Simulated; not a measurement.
# Zr2, PBE: a self-consistent calculation at fixed positions

Program: an electronic-structure code (development build), plane waves with its own PAW datasets. The cell matches entry 9008523 of the Crystallography Open Database, at 0.991 times its volume per atom.

## Input

Lengths are in Å, energies in eV and positions fractional. Keys for the starting density, mixing and convergence are left out.

```yaml
crystal:
  lattice:
    - [1.611324, 2.79089, 0.0]
    - [-1.611324, 2.79089, 0.0]
    - [0.0, 0.0, 5.132106]
  atoms:
    - { symbol: Zr, position: [0.33333, 0.33334, 0.25] }
    - { symbol: Zr, position: [0.66666, 0.66667, 0.75] }
kpoints:
  mp_grid: { grid: [6, 6, 4], shift: [0.0, 0.0, 0.5] }
magnetization:
  spin_polarized: false
scf:
  occupations: { method: fermi_dirac, width: 0.0112 }
  lower_state_search: "off"
hamiltonian:
  pseudopotentials: { kind: paw }
  xc: pbe
basis:
  ecutwfc: 420
```

## Result

- Free energy: -8367.6314 eV per cell, -4183.8157 eV per atom (its zero depends on the PAW datasets)
- Energy extrapolated to zero smearing: -8367.6301 eV per cell
- Valence electrons: 24
- k-points at the start of the run: 14
- Spin: not polarised

Electrons near each atom are the smooth valence density's integral over a sphere (radii in Å: Zr 1.40). The spheres may overlap, only waves up to 11 Å⁻¹ are summed, and the values aren't ionic charges.

| Atom | Electrons |
|---|---|
| Zr 1 | 10.06 |
| Zr 2 | 10.06 |

Long-wave Fourier components of the smooth valence density, as its integral over the cell times exp(-iG·r), in electrons:

| h k l | d, Å | Re | Im |
|---|---|---|---|
| 0 1 0 | 2.791 | -5.41 | 0.00 |
| 1 0 0 | 2.791 | -5.41 | 0.00 |
| 1 1 0 | 2.791 | -5.41 | 0.00 |
| 0 0 2 | 2.566 | -9.61 | 0.00 |
| 1 0 1 | 2.452 | -7.72 | 0.00 |
| 1 0 -1 | 2.452 | 7.72 | 0.00 |
| 0 1 1 | 2.452 | -7.72 | 0.00 |
| 0 1 -1 | 2.452 | 7.72 | 0.00 |
| 1 1 1 | 2.452 | 7.72 | 0.00 |
| 1 1 -1 | 2.452 | -7.72 | 0.00 |
| 1 0 2 | 1.889 | 2.92 | 0.00 |
| 1 0 -2 | 1.889 | 2.92 | 0.00 |
| 0 1 2 | 1.889 | 2.92 | 0.00 |
| 0 1 -2 | 1.889 | 2.92 | 0.00 |

This state isn't known to be the ground state.
